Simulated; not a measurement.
# Ta2Br8, PBE: a self-consistent calculation at fixed positions

Program: an electronic-structure code (development build), plane waves with its own PAW datasets. The cell is a known structure type with other elements put in, at an estimated volume. It was generated, and needn't be a real material.

## Input

Lengths are in Å, energies in eV and positions fractional. Keys for the starting density, mixing and convergence are left out.

```yaml
crystal:
  lattice:
    - [0.0, 7.209428, 0.0]
    - [4.140967, -3.604714, 4.695609]
    - [4.503702, 3.604714, -4.695609]
  atoms:
    - { symbol: Ta, position: [0.2168, 0.0, 0.0] }
    - { symbol: Ta, position: [0.7832, 0.0, 0.0] }
    - { symbol: Br, position: [0.2175, 0.2574, 0.8224] }
    - { symbol: Br, position: [0.7825, 0.7426, 0.1776] }
    - { symbol: Br, position: [0.29182, 0.74746, 0.69362] }
    - { symbol: Br, position: [0.23798, 0.25254, 0.30638] }
    - { symbol: Br, position: [0.70818, 0.25254, 0.30638] }
    - { symbol: Br, position: [0.76202, 0.74746, 0.69362] }
    - { symbol: Br, position: [0.6951, 0.2212, 0.831] }
    - { symbol: Br, position: [0.3049, 0.7788, 0.169] }
kpoints:
  mp_grid: { grid: [3, 3, 3], shift: [0.0, 0.0, 0.0] }
magnetization:
  spin_polarized: false
scf:
  occupations: { method: fermi_dirac, width: 0.0588 }
  lower_state_search: "off"
hamiltonian:
  pseudopotentials: { kind: paw }
  xc: pbe
basis:
  ecutwfc: 420
```

## Result

- Free energy: -42138.7046 eV per cell, -4213.8705 eV per atom (its zero depends on the PAW datasets)
- Energy extrapolated to zero smearing: -42138.7045 eV per cell
- Valence electrons: 82
- k-points at the start of the run: 10
- Spin: not polarised

Electrons near each atom are the smooth valence density's integral over a sphere (radii in Å: Ta 1.40, Br 1.40). The spheres may overlap, only waves up to 11 Å⁻¹ are summed, and the values aren't ionic charges.

| Atom | Electrons |
|---|---|
| Ta 1 | 11.07 |
| Ta 2 | 11.07 |
| Br 3 | 6.14 |
| Br 4 | 6.14 |
| Br 5 | 6.11 |
| Br 6 | 6.11 |
| Br 7 | 6.11 |
| Br 8 | 6.11 |
| Br 9 | 6.09 |
| Br 10 | 6.09 |

Long-wave Fourier components of the smooth valence density, as its integral over the cell times exp(-iG·r), in electrons:

| h k l | d, Å | Re | Im |
|---|---|---|---|
| 0 0 1 | 6.484 | 24.3 | 0.00 |
| 0 1 0 | 6.239 | 22.6 | 0.00 |
| 1 0 0 | 5.719 | 0.83 | 0.00 |
| 1 -1 1 | 5.719 | 0.83 | 0.00 |
| 1 0 1 | 5.535 | 4.25 | 0.00 |
| 1 -1 0 | 5.535 | 4.25 | 0.00 |
| 0 1 -1 | 4.696 | 20.8 | 0.00 |
| 0 1 1 | 4.319 | 17.0 | 0.00 |
| 1 0 -1 | 3.625 | 3.04 | 0.00 |
| 1 -1 2 | 3.625 | 3.04 | 0.00 |
| 2 -1 1 | 3.605 | -13.7 | 0.00 |
| 1 1 0 | 3.538 | 2.16 | 0.00 |
| 1 -2 1 | 3.538 | 2.16 | 0.00 |
| 1 0 2 | 3.486 | 4.48 | 0.00 |

This state isn't known to be the ground state.
